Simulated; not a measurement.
# Ba2ReClO2, a composed functional: a self-consistent calculation at fixed positions

Program: an electronic-structure code (development build), plane waves with its own PAW datasets. The cell is a known structure type with other elements put in, at an estimated volume. It was generated, and needn't be a real material.

## Input

Lengths are in Å, energies in eV and positions fractional. Keys for the starting density, mixing and convergence are left out.

```yaml
crystal:
  lattice:
    - [2.121169, 3.67397, 0.0]
    - [-2.121169, 3.67397, 0.0]
    - [0.0, -2.449313, 9.474949]
  atoms:
    - { symbol: Ba, position: [0.255, 0.255, 0.765] }
    - { symbol: Ba, position: [0.745, 0.745, 0.235] }
    - { symbol: Re, position: [0.5, 0.5, 0.5] }
    - { symbol: Cl, position: [0.0, 0.0, 0.0] }
    - { symbol: O, position: [0.437, 0.437, 0.311] }
    - { symbol: O, position: [0.563, 0.563, 0.689] }
kpoints:
  mp_grid: { grid: [5, 5, 2], shift: [0.5, 0.5, 0.0] }
magnetization:
  spin_polarized: false
scf:
  occupations: { method: gaussian, width: 0.1961 }
  lower_state_search: "off"
hamiltonian:
  pseudopotentials: { kind: paw }
  xc: { exchange: r2scan, correlation: pbe }
basis:
  ecutwfc: 500
```

## Result

- Free energy: -25033.1209 eV per cell, -4172.1868 eV per atom (its zero depends on the PAW datasets)
- Energy extrapolated to zero smearing: -25033.1204 eV per cell
- Valence electrons: 54
- k-points at the start of the run: 18
- Spin: not polarised

Electrons near each atom are the smooth valence density's integral over a sphere (radii in Å: Ba 1.40, Re 1.40, Cl 1.28, O 0.95). The spheres may overlap, only waves up to 11 Å⁻¹ are summed, and the values aren't ionic charges.

| Atom | Electrons |
|---|---|
| Ba 1 | 7.42 |
| Ba 2 | 7.42 |
| Re 3 | 14.27 |
| Cl 4 | 6.27 |
| O 5 | 5.86 |
| O 6 | 5.86 |

Long-wave Fourier components of the smooth valence density, as its integral over the cell times exp(-iG·r), in electrons:

| h k l | d, Å | Re | Im |
|---|---|---|---|
| 0 0 1 | 9.475 | -10.4 | 0.00 |
| 0 0 2 | 4.737 | -2.62 | 0.00 |
| 1 0 0 | 3.644 | -14.7 | 0.00 |
| 0 1 0 | 3.644 | -14.7 | 0.00 |
| 1 1 -1 | 3.644 | -14.7 | 0.00 |
| 1 0 -1 | 3.557 | 11.7 | 0.00 |
| 0 1 -1 | 3.557 | 11.7 | 0.00 |
| 1 1 0 | 3.557 | 11.7 | 0.00 |
| 1 0 1 | 3.264 | 20.5 | 0.00 |
| 0 1 1 | 3.264 | 20.5 | 0.00 |
| 1 1 -2 | 3.264 | 20.5 | 0.00 |
| 0 0 3 | 3.158 | 1.01 | 0.00 |
| 1 0 -2 | 3.086 | -2.02 | 0.00 |
| 0 1 -2 | 3.086 | -2.02 | 0.00 |

This state isn't known to be the ground state.
